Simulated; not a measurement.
# Pd2Br6Cs2, a composed functional: a self-consistent calculation at fixed positions

Program: an electronic-structure code (development build), plane waves with its own PAW datasets. The cell is a known structure type with other elements put in, then strained and with its atoms displaced. It was generated, and needn't be a real material.

## Input

Lengths are in Å, energies in eV and positions fractional. Keys for the starting density, mixing and convergence are left out.

```yaml
crystal:
  lattice:
    - [-0.012341, 7.699278, -0.001162]
    - [7.679085, -0.012341, -0.023285]
    - [3.850303, 3.844314, -5.612702]
  atoms:
    - { symbol: Pd, position: [0.474477, 0.472376, 0.003291] }
    - { symbol: Br, position: [0.211079, 0.207945, 0.561255] }
    - { symbol: Br, position: [0.767298, 0.816314, 0.428808] }
    - { symbol: Cs, position: [0.735199, 0.232372, 0.551653] }
    - { symbol: Cs, position: [0.266166, 0.780668, 0.49032] }
    - { symbol: Br, position: [0.258535, 0.317298, 0.982425] }
    - { symbol: Br, position: [0.276335, 0.724994, 0.99365] }
    - { symbol: Br, position: [0.74645, 0.719192, 0.027415] }
    - { symbol: Br, position: [0.72309, 0.265761, 0.008694] }
    - { symbol: Pd, position: [0.980174, 0.981791, 0.014741] }
kpoints:
  mp_grid: { grid: [3, 3, 3], shift: [0.5, 0.5, 0.5] }
magnetization:
  spin_polarized: false
scf:
  occupations: { method: fermi_dirac }
  lower_state_search: "off"
hamiltonian:
  pseudopotentials: { kind: paw }
  xc:
    exchange: { pbe: { weight: 1.0, kappa: 0.652, mu: 0.1754 } }
    correlation: lda
basis:
  ecutwfc: 420
```

## Result

- Free energy: -42144.8261 eV per cell, -4214.4826 eV per atom (its zero depends on the PAW datasets)
- Energy extrapolated to zero smearing: -42144.7667 eV per cell
- Valence electrons: 96
- k-points at the start of the run: 14
- Spin: not polarised

Electrons near each atom are the smooth valence density's integral over a sphere (radii in Å: Pd 1.40, Br 1.40, Cs 1.40). The spheres may overlap, only waves up to 11 Å⁻¹ are summed, and the values aren't ionic charges.

| Atom | Electrons |
|---|---|
| Pd 1 | 17.40 |
| Br 2 | 6.08 |
| Br 3 | 6.17 |
| Cs 4 | 6.69 |
| Cs 5 | 6.69 |
| Br 6 | 6.34 |
| Br 7 | 6.10 |
| Br 8 | 6.05 |
| Br 9 | 6.09 |
| Pd 10 | 17.13 |

Long-wave Fourier components of the smooth valence density, as its integral over the cell times exp(-iG·r), in electrons:

| h k l | d, Å | Re | Im |
|---|---|---|---|
| 0 1 1 | 6.351 | -2.31 | -1.93 |
| 1 0 1 | 6.346 | 1.43 | -1.26 |
| 1 0 0 | 6.344 | -1.56 | -0.40 |
| 0 1 0 | 6.316 | 1.07 | -0.93 |
| 0 0 1 | 5.600 | 30.6 | -0.87 |
| 1 -1 0 | 5.446 | 29.2 | 2.33 |
| 1 1 1 | 5.428 | 29.1 | 11.4 |
| 1 -1 -1 | 3.912 | 28.3 | 3.32 |
| 1 1 2 | 3.907 | 27.4 | 3.30 |
| 1 -1 1 | 3.896 | 28.5 | -2.85 |
| 1 1 0 | 3.889 | 28.1 | 8.68 |
| 2 0 1 | 3.850 | 27.1 | 6.84 |
| 0 2 1 | 3.840 | 27.8 | 4.89 |
| 0 1 2 | 3.366 | -6.54 | -1.96 |

This state isn't known to be the ground state.
